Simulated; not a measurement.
# Sc3OsC4, a composed functional: a self-consistent calculation at fixed positions

Program: an electronic-structure code (development build), plane waves with its own PAW datasets. The cell matches entry 4302611 of the Crystallography Open Database, at 0.980 times its volume per atom.

## Input

Lengths are in Å, energies in eV and positions fractional. Keys for the starting density, mixing and convergence are left out.

```yaml
crystal:
  lattice:
    - [-1.65230807, 2.22456456, 6.13674695]
    - [1.65230807, -2.22456456, 6.13674695]
    - [1.65230807, 2.22456456, -6.13674695]
  atoms:
    - { symbol: Sc, position: [0.5, 0.0, 0.5] }
    - { symbol: Sc, position: [0.19096, 0.19096, 0.0] }
    - { symbol: Sc, position: [0.80904, 0.80904, 0.0] }
    - { symbol: Os, position: [0.0, 0.5, 0.5] }
    - { symbol: C, position: [0.53279, 0.37139, 0.1614] }
    - { symbol: C, position: [0.20999, 0.37139, 0.8386] }
    - { symbol: C, position: [0.46721, 0.62861, 0.8386] }
    - { symbol: C, position: [0.79001, 0.62861, 0.1614] }
kpoints:
  mp_grid: { grid: [3, 3, 4], shift: [0, 0, 0] }
magnetization:
  spin_polarized: false
scf:
  occupations: { method: fermi_dirac }
hamiltonian:
  pseudopotentials: { kind: paw }
  xc:
    exchange: hjs_pbesol
    correlation: pbesol
    exx: { coeff: 0.268, omega: 0.163 }
basis:
  ecutwfc: 420
```

## Result

The hybrid ran on the mesh above. Its free energy and density were then corrected to a 4×6×7 mesh, by adding the change that a PBEsol run showed between the two meshes.

- Free energy: -18643.9799 eV per cell, -2330.4975 eV per atom (its zero depends on the PAW datasets)
- Valence electrons: 65
- k-points at the start of the run: 19
- Spin: not polarised

Electrons near each atom are the smooth valence density's integral over a sphere (radii in Å: Sc 1.40, Os 1.40, C 1.06). The spheres may overlap, only waves up to 11 Å⁻¹ are summed, and the values aren't ionic charges.

| Atom | Electrons |
|---|---|
| Sc 1 | 10.05 |
| Sc 2 | 9.89 |
| Sc 3 | 9.89 |
| Os 4 | 15.23 |
| C 5 | 4.19 |
| C 6 | 4.19 |
| C 7 | 4.19 |
| C 8 | 4.19 |

Long-wave Fourier components of the smooth valence density, as its integral over the cell times exp(-iG·r), in electrons:

| h k l | d, Å | Re | Im |
|---|---|---|---|
| 1 1 -1 | 6.137 | 8.76 | 0.00 |
| 0 1 -1 | 4.183 | 5.24 | 0.00 |
| 1 0 0 | 4.183 | 5.24 | 0.00 |
| 0 1 0 | 3.191 | -5.08 | 0.00 |
| 1 0 -1 | 3.191 | -5.08 | 0.00 |
| 2 2 -2 | 3.068 | 7.36 | 0.00 |
| 1 2 -2 | 3.011 | -4.88 | 0.00 |
| 2 1 -1 | 3.011 | -4.88 | 0.00 |
| 0 0 1 | 2.653 | 2.14 | 0.00 |
| 1 -1 0 | 2.653 | 2.15 | 0.00 |
| 1 2 -1 | 2.571 | -5.82 | 0.00 |
| 2 1 -2 | 2.571 | -5.82 | 0.00 |
| 0 2 -1 | 2.435 | -20.0 | 0.00 |
| 1 1 0 | 2.435 | -20.0 | 0.00 |

This state isn't known to be the ground state.
